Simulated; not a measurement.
# Sm2In4Rh2, PBE: a self-consistent calculation at fixed positions

Program: an electronic-structure code (development build), plane waves with its own PAW datasets. The cell is strained, with displaced atoms. It was generated, and needn't be a real material.

## Input

Lengths are in Å, energies in eV and positions fractional. Keys for the starting density, mixing and convergence are left out.

```yaml
crystal:
  lattice:
    - [4.20358, 0.280588, -0.029304]
    - [1.778578, -4.982834, 0.132025]
    - [0.052728, 0.22912, -7.855638]
  atoms:
    - { symbol: Sm, position: [0.019355, 0.879616, 0.73371] }
    - { symbol: Sm, position: [0.904261, 0.183597, 0.232065] }
    - { symbol: In, position: [0.430635, 0.227957, 0.96535] }
    - { symbol: In, position: [0.642214, 0.667379, 0.463984] }
    - { symbol: In, position: [0.671294, 0.71138, 0.026057] }
    - { symbol: In, position: [0.369443, 0.298513, 0.53688] }
    - { symbol: Rh, position: [0.748542, 0.446952, 0.765444] }
    - { symbol: Rh, position: [0.208595, 0.556144, 0.261738] }
kpoints:
  mp_grid: { grid: [5, 4, 3], shift: [0.5, 0.0, 0.0] }
magnetization:
  spin_polarized: false
scf:
  occupations: { method: fermi_dirac }
  lower_state_search: "off"
hamiltonian:
  pseudopotentials: { kind: paw }
  xc: pbe
basis:
  ecutwfc: 420
```

## Result

- Free energy: -51679.2282 eV per cell, -6459.9035 eV per atom (its zero depends on the PAW datasets)
- Energy extrapolated to zero smearing: -51678.4347 eV per cell
- Valence electrons: 118
- k-points at the start of the run: 31
- Spin: not polarised

Electrons near each atom are the smooth valence density's integral over a sphere (radii in Å: Sm 1.40, In 1.40, Rh 1.40). The spheres may overlap, only waves up to 11 Å⁻¹ are summed, and the values aren't ionic charges.

| Atom | Electrons |
|---|---|
| Sm 1 | 13.81 |
| Sm 2 | 13.89 |
| In 3 | 11.74 |
| In 4 | 11.78 |
| In 5 | 11.78 |
| In 6 | 11.72 |
| Rh 7 | 16.54 |
| Rh 8 | 16.43 |

Long-wave Fourier components of the smooth valence density, as its integral over the cell times exp(-iG·r), in electrons:

| h k l | d, Å | Re | Im |
|---|---|---|---|
| 0 0 1 | 7.846 | 0.71 | 0.68 |
| 0 1 0 | 5.084 | -22.4 | -3.71 |
| 0 1 -1 | 4.381 | 7.59 | -6.86 |
| 0 1 1 | 4.161 | 4.32 | 2.58 |
| 1 0 0 | 4.052 | -2.04 | 10.2 |
| 0 0 2 | 3.923 | -13.0 | 0.61 |
| 1 1 0 | 3.700 | 3.38 | 2.35 |
| 1 0 1 | 3.646 | -13.2 | 3.73 |
| 1 0 -1 | 3.556 | 11.1 | 9.11 |
| 1 1 -1 | 3.364 | -9.29 | -3.47 |
| 1 1 1 | 3.330 | 3.14 | 0.92 |
| 0 1 -2 | 3.194 | 5.48 | 6.85 |
| 0 1 2 | 3.024 | 3.26 | -3.88 |
| 1 0 2 | 2.862 | -36.0 | -4.50 |

This state isn't known to be the ground state.
